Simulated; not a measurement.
# Tl2HgPSr4, r2SCAN: a self-consistent calculation at fixed positions

Program: an electronic-structure code (development build), plane waves with its own PAW datasets. The cell is a known structure type with other elements put in, at an estimated volume. It was generated, and needn't be a real material.

## Input

Lengths are in Å, energies in eV and positions fractional. Keys for the starting density, mixing and convergence are left out.

```yaml
crystal:
  lattice:
    - [-4.137866, 4.137866, 3.499789]
    - [4.137866, -4.137866, 3.499789]
    - [4.137866, 4.137866, -3.499789]
  atoms:
    - { symbol: Tl, position: [0.5, 0.0, 0.5] }
    - { symbol: Tl, position: [0.0, 0.5, 0.5] }
    - { symbol: Hg, position: [0.5, 0.5, 0.0] }
    - { symbol: P, position: [0.0, 0.0, 0.0] }
    - { symbol: Sr, position: [0.40113, 0.40113, 0.35148] }
    - { symbol: Sr, position: [0.59887, 0.95035, 0.0] }
    - { symbol: Sr, position: [0.04965, 0.04965, 0.64852] }
    - { symbol: Sr, position: [0.95035, 0.59887, 0.0] }
kpoints:
  mp_grid: { grid: [4, 4, 3], shift: [0.0, 0.0, 0.0] }
magnetization:
  spin_polarized: false
scf:
  occupations: { method: fermi_dirac, width: 0.0376 }
  lower_state_search: "off"
hamiltonian:
  pseudopotentials: { kind: paw }
  xc: r2scan
basis:
  ecutwfc: 500
```

## Result

- Free energy: -51726.7352 eV per cell, -6465.8419 eV per atom (its zero depends on the PAW datasets)
- Energy extrapolated to zero smearing: -51726.7221 eV per cell
- Valence electrons: 91
- k-points at the start of the run: 17
- Spin: not polarised

Electrons near each atom are the smooth valence density's integral over a sphere (radii in Å: Tl 1.40, Hg 1.40, P 1.39, Sr 1.40). The spheres may overlap, only waves up to 11 Å⁻¹ are summed, and the values aren't ionic charges.

| Atom | Electrons |
|---|---|
| Tl 1 | 11.34 |
| Tl 2 | 11.34 |
| Hg 3 | 18.79 |
| P 4 | 4.76 |
| Sr 5 | 8.16 |
| Sr 6 | 8.16 |
| Sr 7 | 8.16 |
| Sr 8 | 8.16 |

Long-wave Fourier components of the smooth valence density, as its integral over the cell times exp(-iG·r), in electrons:

| h k l | d, Å | Re | Im |
|---|---|---|---|
| 0 0 1 | 5.852 | 6.10 | 0.00 |
| 1 -1 0 | 5.852 | 6.10 | 0.00 |
| 0 1 0 | 5.344 | -11.2 | 0.00 |
| 0 1 -1 | 5.344 | -11.2 | 0.00 |
| 1 0 0 | 5.344 | -11.2 | 0.00 |
| 1 0 -1 | 5.344 | -11.2 | 0.00 |
| 1 -1 1 | 4.138 | 22.1 | 0.00 |
| 1 -1 -1 | 4.138 | 22.1 | 0.00 |
| 1 1 -1 | 3.500 | 12.1 | 0.00 |
| 0 1 1 | 3.272 | -11.9 | 14.4 |
| 0 1 -2 | 3.272 | -11.9 | 14.4 |
| 1 0 1 | 3.272 | -11.9 | 14.4 |
| 1 0 -2 | 3.272 | -11.9 | 14.4 |
| 1 -2 0 | 3.272 | -11.9 | 14.4 |

This state isn't known to be the ground state.
